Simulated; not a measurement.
# Cd2Pd2, PBE: a self-consistent calculation at fixed positions

Program: an electronic-structure code (development build), plane waves with its own PAW datasets. The cell is a known structure type with other elements put in, at an estimated volume. It was generated, and needn't be a real material.

## Input

Lengths are in Å, energies in eV and positions fractional. Keys for the starting density, mixing and convergence are left out.

```yaml
crystal:
  lattice:
    - [4.52371363, 0.0, 0.0]
    - [0.0, 4.52371363, 0.0]
    - [0.0, 0.0, 4.3380242]
  atoms:
    - { symbol: Cd, position: [0.0, 0.5, 0.5] }
    - { symbol: Cd, position: [0.5, 0.0, 0.5] }
    - { symbol: Pd, position: [0.0, 0.0, 0.0], spin: 1, spin_axis: [1.0, 0.0, 0.0] }
    - { symbol: Pd, position: [0.5, 0.5, 0.0], spin: 1, spin_axis: [1.0, 0.0, 0.0] }
kpoints:
  mp_grid: { grid: [4, 4, 4], shift: [0.5, 0.5, 0.5] }
magnetization:
  noncollinear: true
  spin_orbit: false
  spin_spiral: { q: [-0.246, -0.385, 0.243] }
scf:
  occupations: { method: fermi_dirac, width: 0.0483 }
hamiltonian:
  pseudopotentials: { kind: paw }
  xc: pbe
basis:
  ecutwfc: 420
```

## Result

- Free energy: -30455.1143 eV per cell, -7613.7786 eV per atom (its zero depends on the PAW datasets)
- Energy extrapolated to zero smearing: -30455.1079 eV per cell
- Valence electrons: 76
- k-points at the start of the run: 32
- Spin: spinor wavefunctions, with every site's spin moment under 0.01 μB

Electrons near each atom are the smooth valence density's integral over a sphere (radii in Å: Cd 1.40, Pd 1.40). The spheres may overlap, only waves up to 11 Å⁻¹ are summed, and the values aren't ionic charges.

| Atom | Electrons |
|---|---|
| Cd 1 | 18.58 |
| Cd 2 | 18.58 |
| Pd 3 | 16.97 |
| Pd 4 | 16.97 |

Long-wave Fourier components of the smooth valence density, as its integral over the cell times exp(-iG·r), in electrons:

| h k l | d, Å | Re | Im |
|---|---|---|---|
| 0 0 1 | 4.338 | -3.43 | 0.00 |
| 1 1 0 | 3.199 | -3.55 | 0.00 |
| 1 -1 0 | 3.199 | -3.55 | 0.00 |
| 1 1 1 | 2.575 | 44.2 | 0.00 |
| 1 1 -1 | 2.575 | 44.2 | 0.00 |
| 1 -1 1 | 2.575 | 44.2 | 0.00 |
| 1 -1 -1 | 2.575 | 44.2 | 0.00 |
| 0 2 0 | 2.262 | 38.8 | 0.00 |
| 2 0 0 | 2.262 | 38.8 | 0.00 |
| 0 0 2 | 2.169 | 37.0 | 0.00 |
| 0 2 1 | 2.006 | -3.65 | 0.00 |
| 0 2 -1 | 2.006 | -3.65 | 0.00 |
| 2 0 1 | 2.006 | -3.65 | 0.00 |
| 2 0 -1 | 2.006 | -3.65 | 0.00 |

This state isn't known to be the ground state.
